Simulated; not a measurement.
# AuCd3, r2SCAN: a self-consistent calculation at fixed positions

Program: an electronic-structure code (development build), plane waves with its own PAW datasets. The cell is a known structure type with other elements put in, then strained and with its atoms displaced. It was generated, and needn't be a real material.

## Input

Lengths are in Å, energies in eV and positions fractional. Keys for the starting density, mixing and convergence are left out.

```yaml
crystal:
  lattice:
    - [4.360668, -0.027111, 0.013649]
    - [-0.027111, 4.362411, 0.012802]
    - [0.013649, 0.012802, 4.352305]
  atoms:
    - { symbol: Au, position: [0.013335, 0.997641, 0.012393] }
    - { symbol: Cd, position: [0.983518, 0.494608, 0.518355] }
    - { symbol: Cd, position: [0.511729, 0.025589, 0.515294] }
    - { symbol: Cd, position: [0.504564, 0.525005, 0.003924] }
kpoints:
  mp_grid: { grid: [4, 4, 4], shift: [0.5, 0.5, 0.5] }
magnetization:
  spin_polarized: false
scf:
  occupations: { method: fermi_dirac, width: 0.0962 }
  lower_state_search: "off"
hamiltonian:
  pseudopotentials: { kind: paw }
  xc: r2scan
basis:
  ecutwfc: 500
```

## Result

- Free energy: -37968.3003 eV per cell, -9492.0751 eV per atom (its zero depends on the PAW datasets)
- Energy extrapolated to zero smearing: -37968.2675 eV per cell
- Valence electrons: 79
- k-points at the start of the run: 32
- Spin: not polarised

Electrons near each atom are the smooth valence density's integral over a sphere (radii in Å: Au 1.40, Cd 1.40). The spheres may overlap, only waves up to 11 Å⁻¹ are summed, and the values aren't ionic charges.

| Atom | Electrons |
|---|---|
| Au 1 | 17.81 |
| Cd 2 | 18.72 |
| Cd 3 | 18.71 |
| Cd 4 | 18.71 |

Long-wave Fourier components of the smooth valence density, as its integral over the cell times exp(-iG·r), in electrons:

| h k l | d, Å | Re | Im |
|---|---|---|---|
| 0 1 0 | 4.362 | -1.29 | -0.39 |
| 1 0 0 | 4.360 | -1.38 | 2.10 |
| 0 0 1 | 4.352 | -1.16 | 1.87 |
| 1 -1 0 | 3.103 | -1.73 | -1.60 |
| 0 1 1 | 3.090 | -1.04 | 4.10 |
| 1 0 1 | 3.090 | -1.99 | -3.39 |
| 0 1 -1 | 3.072 | -1.72 | 5.85 |
| 1 0 -1 | 3.071 | -1.34 | -2.69 |
| 1 1 0 | 3.065 | -1.42 | -2.05 |
| 1 -1 1 | 2.527 | 44.9 | -1.14 |
| 1 -1 -1 | 2.526 | 44.6 | 5.91 |
| 1 1 1 | 2.516 | 44.0 | -7.43 |
| 1 1 -1 | 2.496 | 44.0 | -0.48 |
| 0 2 0 | 2.181 | 37.7 | -5.45 |

This state isn't known to be the ground state.
